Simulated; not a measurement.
# C20B10N10, r2SCAN: a self-consistent calculation at fixed positions

Program: an electronic-structure code (development build), plane waves with its own PAW datasets. The cell is a slab in vacuum. It was generated, and needn't be a real material.

## Input

Lengths are in Å, energies in eV and positions fractional. Keys for the starting density, mixing and convergence are left out.

```yaml
crystal:
  lattice:
    - [3.592734, 0.0, 0.0]
    - [0.059787, -3.58351, 0.0]
    - [0.0, 0.0, 34.17369886]
  atoms:
    - { symbol: C, position: [0.538825, 0.263849, 0.25504769] }
    - { symbol: C, position: [0.493896, 0.202751, 0.35841228] }
    - { symbol: C, position: [0.514214, 0.232964, 0.45917106] }
    - { symbol: C, position: [0.483497, 0.273283, 0.56342078] }
    - { symbol: C, position: [0.48009, 0.22624, 0.66574057] }
    - { symbol: C, position: [0.442749, 0.804289, 0.30077936] }
    - { symbol: C, position: [0.512801, 0.755594, 0.41121029] }
    - { symbol: C, position: [0.494165, 0.722315, 0.51568245] }
    - { symbol: C, position: [0.4724, 0.709621, 0.61428963] }
    - { symbol: C, position: [0.473325, 0.764416, 0.71873777] }
    - { symbol: B, position: [0.945996, 0.24573, 0.30212334] }
    - { symbol: B, position: [0.984248, 0.181955, 0.4092571] }
    - { symbol: B, position: [0.028587, 0.219776, 0.51472834] }
    - { symbol: B, position: [0.984236, 0.300249, 0.61513601] }
    - { symbol: B, position: [0.074275, 0.2609, 0.72454617] }
    - { symbol: B, position: [0.973301, 0.755765, 0.2487293] }
    - { symbol: B, position: [0.023356, 0.719394, 0.35590724] }
    - { symbol: B, position: [0.973248, 0.722377, 0.46172493] }
    - { symbol: B, position: [0.03843, 0.765792, 0.56525926] }
    - { symbol: B, position: [0.984466, 0.675374, 0.66887419] }
    - { symbol: "N", position: [0.200041, 0.983811, 0.32499266] }
    - { symbol: "N", position: [0.243458, 0.997319, 0.42787127] }
    - { symbol: "N", position: [0.255502, 0.017487, 0.5346113] }
    - { symbol: "N", position: [0.235918, 0.011435, 0.64678382] }
    - { symbol: "N", position: [0.259375, 0.968257, 0.75127071] }
    - { symbol: "N", position: [0.753589, 0.433381, 0.32202257] }
    - { symbol: "N", position: [0.748245, 0.439318, 0.43842079] }
    - { symbol: "N", position: [0.762736, 0.446228, 0.53820609] }
    - { symbol: "N", position: [0.719942, 0.457954, 0.64593279] }
    - { symbol: "N", position: [0.771793, 0.469415, 0.74311073] }
    - { symbol: C, position: [0.759759, 0.001932, 0.27785733] }
    - { symbol: C, position: [0.716977, 0.028975, 0.38140018] }
    - { symbol: C, position: [0.738327, 0.999344, 0.47984383] }
    - { symbol: C, position: [0.706369, 0.974568, 0.58593744] }
    - { symbol: C, position: [0.722614, 0.034226, 0.69880288] }
    - { symbol: C, position: [0.267176, 0.446666, 0.27904785] }
    - { symbol: C, position: [0.253739, 0.52437, 0.38312705] }
    - { symbol: C, position: [0.259106, 0.522309, 0.48816036] }
    - { symbol: C, position: [0.221579, 0.461433, 0.59116299] }
    - { symbol: C, position: [0.250698, 0.461247, 0.69477017] }
kpoints:
  mp_grid: { grid: [5, 5, 1], shift: [0.0, 0.0, 0.0] }
magnetization:
  spin_polarized: false
scf:
  occupations: { method: cold, width: 0.0172 }
  lower_state_search: "off"
hamiltonian:
  pseudopotentials: { kind: paw }
  xc: r2scan
efield:
  axis: 3
  dipole_correction: true
basis:
  ecutwfc: 500
```

## Result

- Free energy: -10413.0791 eV per cell, -260.3270 eV per atom (its zero depends on the PAW datasets)
- Energy extrapolated to zero smearing: -10413.0791 eV per cell
- Valence electrons: 160
- k-points at the start of the run: 13
- Spin: not polarised

Electrons near each atom are the smooth valence density's integral over a sphere (radii in Å: C 1.06, B 1.15, N 1.02). The spheres may overlap, only waves up to 11 Å⁻¹ are summed, and the values aren't ionic charges.

| Atom | Electrons |
|---|---|
| C 1 | 4.22 |
| C 2 | 4.47 |
| C 3 | 5.02 |
| C 4 | 4.75 |
| C 5 | 5.28 |
| C 6 | 4.53 |
| C 7 | 4.57 |
| C 8 | 4.52 |
| C 9 | 4.24 |
| C 10 | 4.43 |
| B 11 | 6.02 |
| B 12 | 4.91 |
| B 13 | 4.99 |
| B 14 | 4.35 |
| B 15 | 4.67 |
| B 16 | 2.79 |
| B 17 | 3.95 |
| B 18 | 4.37 |
| B 19 | 4.00 |
| B 20 | 4.07 |
| N 21 | 5.59 |
| N 22 | 5.69 |
| N 23 | 5.76 |
| N 24 | 5.41 |
| N 25 | 4.86 |
| N 26 | 5.46 |
| N 27 | 5.66 |
| N 28 | 5.50 |
| N 29 | 5.68 |
| N 30 | 4.78 |
| C 31 | 5.03 |
| C 32 | 5.05 |
| C 33 | 4.81 |
| C 34 | 4.51 |
| C 35 | 4.32 |
| C 36 | 4.51 |
| C 37 | 4.55 |
| C 38 | 4.67 |
| C 39 | 5.15 |
| C 40 | 4.91 |

Long-wave Fourier components of the smooth valence density, as the integral over the cell of the density times exp(-iG·r), in electrons:

| h k l | d, Å | Re | Im |
|---|---|---|---|
| 0 0 1 | 34.174 | -96.5 | 1.32 |
| 0 0 2 | 17.087 | -7.09 | 0.41 |
| 0 0 3 | 11.391 | 29.6 | -1.41 |
| 0 0 4 | 8.543 | 8.73 | -0.67 |
| 0 0 5 | 6.835 | -18.3 | 0.87 |
| 0 0 6 | 5.696 | -6.54 | 2.31 |
| 0 0 7 | 4.882 | 13.4 | -1.31 |
| 0 0 8 | 4.272 | 0.66 | -6.15 |
| 0 0 9 | 3.797 | -2.12 | 9.75 |
| 1 0 0 | 3.592 | -9.25 | -1.56 |
| 0 1 0 | 3.583 | 1.17 | -7.92 |
| 1 0 1 | 3.573 | 8.95 | 0.19 |
| 1 0 -1 | 3.573 | 3.08 | 1.54 |
| 0 1 1 | 3.564 | -1.29 | 1.41 |

This state isn't known to be the ground state.
